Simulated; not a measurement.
# Co2MnGa, a composed functional: a self-consistent calculation at fixed positions

Program: an electronic-structure code (development build), plane waves with its own PAW datasets. The cell is a known structure type with other elements put in, at an estimated volume. It was generated, and needn't be a real material.

## Input

Lengths are in Å, energies in eV and positions fractional. Keys for the starting density, mixing and convergence are left out.

```yaml
crystal:
  lattice:
    - [0.0, 2.8906, 2.8906]
    - [2.8906, 0.0, 2.8906]
    - [2.8906, 2.8906, 0.0]
  atoms:
    - { symbol: Co, position: [0.25, 0.25, 0.25] }
    - { symbol: Co, position: [0.75, 0.75, 0.75] }
    - { symbol: Mn, position: [0.0, 0.0, 0.0] }
    - { symbol: Ga, position: [0.5, 0.5, 0.5] }
kpoints:
  mp_grid: { grid: [3, 3, 3], shift: [0, 0, 0] }
magnetization:
  spin_polarized: false
scf:
  occupations: { method: methfessel_paxton, width: 0.0796 }
hamiltonian:
  pseudopotentials: { kind: paw }
  xc: { preset: r2scan0, exx: 0.312 }
basis:
  ecutwfc: 500
```

## Result

The hybrid ran on the mesh above. Its free energy and density were then corrected to a 5×5×5 mesh, by adding the change that an r2SCAN run showed between the two meshes.

- Free energy: -17941.6789 eV per cell, -4485.4197 eV per atom (its zero depends on the PAW datasets)
- Valence electrons: 62
- k-points at the start of the run: 4
- Spin: not polarised

Electrons near each atom are the smooth valence density's integral over a sphere (radii in Å: Co 1.39, Mn 1.40, Ga 1.40). The spheres may overlap, only waves up to 11 Å⁻¹ are summed, and the values aren't ionic charges.

| Atom | Electrons |
|---|---|
| Co 1 | 16.83 |
| Co 2 | 16.83 |
| Mn 3 | 14.47 |
| Ga 4 | 12.31 |

Long-wave Fourier components of the smooth valence density, as its integral over the cell times exp(-iG·r), in electrons:

| h k l | d, Å | Re | Im |
|---|---|---|---|
| 0 0 1 | 3.338 | 1.40 | 0.00 |
| 0 1 0 | 3.338 | 1.40 | 0.00 |
| 1 0 0 | 3.338 | 1.40 | 0.00 |
| 1 1 1 | 3.338 | 1.40 | 0.00 |
| 0 1 1 | 2.891 | -5.78 | 0.00 |
| 1 0 1 | 2.891 | -5.78 | 0.00 |
| 1 1 0 | 2.891 | -5.78 | 0.00 |
| 0 1 -1 | 2.044 | 34.1 | 0.00 |
| 1 0 -1 | 2.044 | 34.1 | 0.00 |
| 1 1 2 | 2.044 | 34.1 | 0.00 |
| 1 2 1 | 2.044 | 34.1 | 0.00 |
| 1 -1 0 | 2.044 | 34.1 | 0.00 |
| 2 1 1 | 2.044 | 34.1 | 0.00 |
| 0 1 2 | 1.743 | 0.20 | 0.00 |

This state isn't known to be the ground state.
